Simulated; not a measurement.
# Na2V2Sb8, RPBE: a self-consistent calculation at fixed positions

Program: an electronic-structure code (development build), plane waves with its own PAW datasets. The cell is a known structure type with other elements put in, at an estimated volume. It was generated, and needn't be a real material.

## Input

Lengths are in Å, energies in eV and positions fractional. Keys for the starting density, mixing and convergence are left out.

```yaml
crystal:
  lattice:
    - [7.17373519, 0.0, 0.0]
    - [0.0, 6.11818546, 0.0]
    - [-2.22979878, 0.0, 6.83418278]
  atoms:
    - { symbol: Na, position: [0.5, 0.5, 0.0] }
    - { symbol: Na, position: [0.5, 0.0, 0.5] }
    - { symbol: V, position: [0.0, 0.5, 0.5] }
    - { symbol: V, position: [0.0, 0.0, 0.0] }
    - { symbol: Sb, position: [0.8757, 0.7633, 0.6655] }
    - { symbol: Sb, position: [0.1243, 0.2633, 0.8345] }
    - { symbol: Sb, position: [0.1243, 0.2367, 0.3345] }
    - { symbol: Sb, position: [0.8757, 0.7367, 0.1655] }
    - { symbol: Sb, position: [0.3014, 0.6529, 0.6101] }
    - { symbol: Sb, position: [0.6986, 0.1529, 0.8899] }
    - { symbol: Sb, position: [0.6986, 0.3471, 0.3899] }
    - { symbol: Sb, position: [0.3014, 0.8471, 0.1101] }
kpoints:
  mp_grid: { grid: [3, 3, 3], shift: [0.5, 0.0, 0.5] }
magnetization:
  spin_polarized: false
scf:
  occupations: { method: fermi_dirac }
  lower_state_search: "off"
hamiltonian:
  pseudopotentials: { kind: paw }
  xc: rpbe
basis:
  ecutwfc: 420
```

## Result

- Free energy: -60748.4881 eV per cell, -5062.3740 eV per atom (its zero depends on the PAW datasets)
- Energy extrapolated to zero smearing: -60748.3546 eV per cell
- Valence electrons: 164
- k-points at the start of the run: 10
- Spin: not polarised

Electrons near each atom are the smooth valence density's integral over a sphere (radii in Å: Na 1.40, V 1.40, Sb 1.40). The spheres may overlap, only waves up to 11 Å⁻¹ are summed, and the values aren't ionic charges.

| Atom | Electrons |
|---|---|
| Na 1 | 8.53 |
| Na 2 | 8.53 |
| V 3 | 13.31 |
| V 4 | 13.31 |
| Sb 5 | 13.20 |
| Sb 6 | 13.20 |
| Sb 7 | 13.20 |
| Sb 8 | 13.20 |
| Sb 9 | 13.26 |
| Sb 10 | 13.26 |
| Sb 11 | 13.26 |
| Sb 12 | 13.26 |

Long-wave Fourier components of the smooth valence density, as its integral over the cell times exp(-iG·r), in electrons:

| h k l | d, Å | Re | Im |
|---|---|---|---|
| 1 0 0 | 6.820 | 27.9 | 0.00 |
| 0 1 1 | 4.558 | 24.5 | 0.00 |
| 0 1 -1 | 4.558 | 24.5 | 0.00 |
| 1 1 0 | 4.554 | 3.68 | 0.00 |
| 1 -1 0 | 4.554 | -3.68 | 0.00 |
| 1 1 -1 | 4.214 | 45.7 | 0.00 |
| 1 -1 -1 | 4.214 | 45.7 | 0.00 |
| 1 0 -2 | 3.524 | 1.32 | 0.00 |
| 1 1 1 | 3.472 | 10.2 | 0.00 |
| 1 -1 1 | 3.472 | 10.2 | 0.00 |
| 0 0 2 | 3.417 | 20.6 | 0.00 |
| 2 0 0 | 3.410 | 1.58 | 0.00 |
| 0 2 0 | 3.059 | -17.4 | 0.00 |
| 1 1 -2 | 3.054 | 4.47 | 0.00 |

This state isn't known to be the ground state.
